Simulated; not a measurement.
# RhO3, B3LYP5: a self-consistent calculation at fixed positions

Program: an electronic-structure code (development build), plane waves with its own PAW datasets. The system is an isolated atom, molecule or cluster in a periodic box.

## Input

Lengths are in Å, energies in eV and positions fractional. Keys for the starting density, mixing and convergence are left out.

```yaml
crystal:
  lattice:
    - [11.092173, 0.0, 0.0]
    - [0.0, 11.035365, 0.0]
    - [0.0, 0.0, 11.429948]
  atoms:
    - { symbol: Rh, position: [0.473773614, 0.468709547, 0.532923306], spin: 1 }
    - { symbol: O, position: [0.438838785, 0.423843492, 0.386902729] }
    - { symbol: O, position: [0.601315452, 0.400736908, 0.613097271] }
    - { symbol: O, position: [0.398684548, 0.599263092, 0.591092366] }
kpoints:
  mp_grid: { grid: [1, 1, 1], shift: [0, 0, 0] }
magnetization:
  spin_polarized: true
scf:
  occupations: { method: methfessel_paxton, width: 0.0506 }
hamiltonian:
  pseudopotentials: { kind: paw }
  xc: b3lyp5
total_charge: 1
basis:
  ecutwfc: 420
```

## Result

- Free energy: -8097.8964 eV per cell, -2024.4741 eV per atom (its zero depends on the PAW datasets)
- Energy extrapolated to zero smearing: -8097.8964 eV per cell
- Valence electrons: 34
- k-points at the start of the run: 1
- Spin: collinear
- Total spin moment of the cell: about 2.0 μB

Electrons near each atom are the smooth valence density's integral over a sphere (radii in Å: Rh 1.40, O 0.95). The spheres may overlap, only waves up to 11 Å⁻¹ are summed, and the values aren't ionic charges. The spin moments are the program's own, from other spheres that don't overlap.

| Atom | Electrons | Spin moment, μB |
|---|---|---|
| Rh 1 | 16.75 | 0.61 |
| O 2 | 5.36 | 0.79 |
| O 3 | 5.30 | -0.86 |
| O 4 | 5.35 | 0.81 |

Long-wave Fourier components of the smooth valence density, as its integral over the cell times exp(-iG·r), in electrons:

| h k l | d, Å | Re | Im |
|---|---|---|---|
| 0 0 1 | 11.430 | -28.9 | 6.33 |
| 1 0 0 | 11.092 | -30.1 | -4.72 |
| 0 1 0 | 11.035 | -29.8 | -5.69 |
| 1 0 1 | 7.960 | 24.5 | -0.75 |
| 1 0 -1 | 7.960 | 27.1 | 9.37 |
| 0 1 1 | 7.939 | 24.8 | -0.66 |
| 0 1 -1 | 7.939 | 26.4 | 9.81 |
| 1 1 0 | 7.823 | 29.1 | 9.62 |
| 1 -1 0 | 7.823 | 24.1 | -0.99 |
| 1 1 1 | 6.456 | -23.2 | -1.18 |
| 1 1 -1 | 6.456 | -26.7 | -15.3 |
| 1 -1 1 | 6.456 | -20.7 | 1.82 |
| 1 -1 -1 | 6.456 | -21.4 | -1.02 |
| 0 0 2 | 5.715 | 16.8 | -10.6 |

This state isn't known to be the ground state.
